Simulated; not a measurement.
# RuLu, PBE: a self-consistent calculation at fixed positions

Program: an electronic-structure code (development build), plane waves with its own PAW datasets. The cell matches entry 1523886 of the Crystallography Open Database, at 1.032 times its volume per atom.

## Input

Lengths are in Å, energies in eV and positions fractional. Keys for the starting density, mixing and convergence are left out.

```yaml
crystal:
  lattice:
    - [3.364204, 0.0, 0.0]
    - [0.0, 3.364204, 0.0]
    - [0.0, 0.0, 3.364204]
  atoms:
    - { symbol: Ru, position: [0.5, 0.5, 0.5] }
    - { symbol: Lu, position: [0.0, 0.0, 0.0] }
kpoints:
  mp_grid: { grid: [5, 5, 5], shift: [0.5, 0.5, 0.5] }
magnetization:
  spin_polarized: false
scf:
  occupations: { method: fermi_dirac }
  lower_state_search: "off"
hamiltonian:
  pseudopotentials: { kind: paw }
  xc: pbe
basis:
  ecutwfc: 420
```

## Result

- Free energy: -20611.9854 eV per cell, -10305.9927 eV per atom (its zero depends on the PAW datasets)
- Energy extrapolated to zero smearing: -20611.9733 eV per cell
- Valence electrons: 41
- k-points at the start of the run: 10
- Spin: not polarised

Electrons near each atom are the smooth valence density's integral over a sphere (radii in Å: Ru 1.40, Lu 1.40). The spheres may overlap, only waves up to 11 Å⁻¹ are summed, and the values aren't ionic charges.

| Atom | Electrons |
|---|---|
| Ru 1 | 15.13 |
| Lu 2 | 23.08 |

Long-wave Fourier components of the smooth valence density, as its integral over the cell times exp(-iG·r), in electrons:

| h k l | d, Å | Re | Im |
|---|---|---|---|
| 0 0 1 | 3.364 | 7.64 | 0.00 |
| 0 1 0 | 3.364 | 7.64 | 0.00 |
| 1 0 0 | 3.364 | 7.64 | 0.00 |
| 0 1 1 | 2.379 | 22.1 | 0.00 |
| 0 1 -1 | 2.379 | 22.1 | 0.00 |
| 1 0 1 | 2.379 | 22.1 | 0.00 |
| 1 0 -1 | 2.379 | 22.1 | 0.00 |
| 1 1 0 | 2.379 | 22.1 | 0.00 |
| 1 -1 0 | 2.379 | 22.1 | 0.00 |
| 1 1 1 | 1.942 | 6.71 | 0.00 |
| 1 1 -1 | 1.942 | 6.71 | 0.00 |
| 1 -1 1 | 1.942 | 6.71 | 0.00 |
| 1 -1 -1 | 1.942 | 6.71 | 0.00 |
| 0 0 2 | 1.682 | 14.2 | 0.00 |

This state isn't known to be the ground state.
